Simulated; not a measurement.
# YbPb4Ga8, r2SCAN: a self-consistent calculation at fixed positions

Program: an electronic-structure code (development build), plane waves with its own PAW datasets. The cell is a known structure type with other elements put in, at an estimated volume. It was generated, and needn't be a real material.

## Input

Lengths are in Å, energies in eV and positions fractional. Keys for the starting density, mixing and convergence are left out.

```yaml
crystal:
  lattice:
    - [0.0, 0.0, 5.69284]
    - [4.778308, -4.778308, 2.84642]
    - [4.778308, 4.778308, -2.84642]
  atoms:
    - { symbol: Yb, position: [0.0, 0.0, 0.0] }
    - { symbol: Pb, position: [0.5, 0.0, 0.5] }
    - { symbol: Pb, position: [0.5, 0.5, 0.0] }
    - { symbol: Pb, position: [0.0, 0.0, 0.5] }
    - { symbol: Pb, position: [0.0, 0.5, 0.0] }
    - { symbol: Ga, position: [0.0, 0.34633, 0.34633] }
    - { symbol: Ga, position: [0.34633, 0.65367, 0.34633] }
    - { symbol: Ga, position: [0.0, 0.65367, 0.65367] }
    - { symbol: Ga, position: [0.65367, 0.34633, 0.65367] }
    - { symbol: Ga, position: [0.5, 0.78473, 0.78473] }
    - { symbol: Ga, position: [0.28473, 0.21527, 0.78473] }
    - { symbol: Ga, position: [0.5, 0.21527, 0.21527] }
    - { symbol: Ga, position: [0.71527, 0.78473, 0.21527] }
kpoints:
  mp_grid: { grid: [4, 3, 3], shift: [0.0, 0.5, 0.5] }
magnetization:
  spin_polarized: false
scf:
  occupations: { method: fermi_dirac, width: 0.1299 }
  lower_state_search: standard
hamiltonian:
  pseudopotentials: { kind: paw }
  xc: r2scan
basis:
  ecutwfc: 500
```

## Result

- Free energy: -91805.4069 eV per cell, -7061.9544 eV per atom (its zero depends on the PAW datasets)
- Energy extrapolated to zero smearing: -91805.2192 eV per cell
- Valence electrons: 184
- k-points at the start of the run: 14
- Spin: not polarised

Electrons near each atom are the smooth valence density's integral over a sphere (radii in Å: Yb 1.40, Pb 1.40, Ga 1.40). The spheres may overlap, only waves up to 11 Å⁻¹ are summed, and the values aren't ionic charges.

| Atom | Electrons |
|---|---|
| Yb 1 | 21.92 |
| Pb 2 | 12.31 |
| Pb 3 | 12.31 |
| Pb 4 | 12.31 |
| Pb 5 | 12.31 |
| Ga 6 | 11.96 |
| Ga 7 | 11.95 |
| Ga 8 | 11.96 |
| Ga 9 | 11.95 |
| Ga 10 | 12.09 |
| Ga 11 | 12.09 |
| Ga 12 | 12.09 |
| Ga 13 | 12.09 |

Long-wave Fourier components of the smooth valence density, as its integral over the cell times exp(-iG·r), in electrons:

| h k l | d, Å | Re | Im |
|---|---|---|---|
| 0 0 1 | 6.758 | 4.99 | 0.00 |
| 0 1 0 | 6.758 | 4.99 | 0.00 |
| 1 0 0 | 4.891 | 2.74 | 0.00 |
| 1 0 -1 | 4.891 | 2.75 | 0.00 |
| 1 1 0 | 4.891 | 2.75 | 0.00 |
| 1 1 -1 | 4.891 | 2.75 | 0.00 |
| 0 1 1 | 4.778 | -5.99 | 0.00 |
| 0 1 -1 | 4.778 | -5.99 | 0.00 |
| 1 0 1 | 3.418 | 13.0 | 0.00 |
| 1 0 -2 | 3.418 | 13.1 | 0.00 |
| 1 1 1 | 3.418 | 13.0 | 0.00 |
| 1 1 -2 | 3.418 | 13.1 | 0.00 |
| 1 2 0 | 3.418 | 13.1 | 0.00 |
| 1 2 -1 | 3.418 | 13.1 | 0.00 |

This state isn't known to be the ground state.
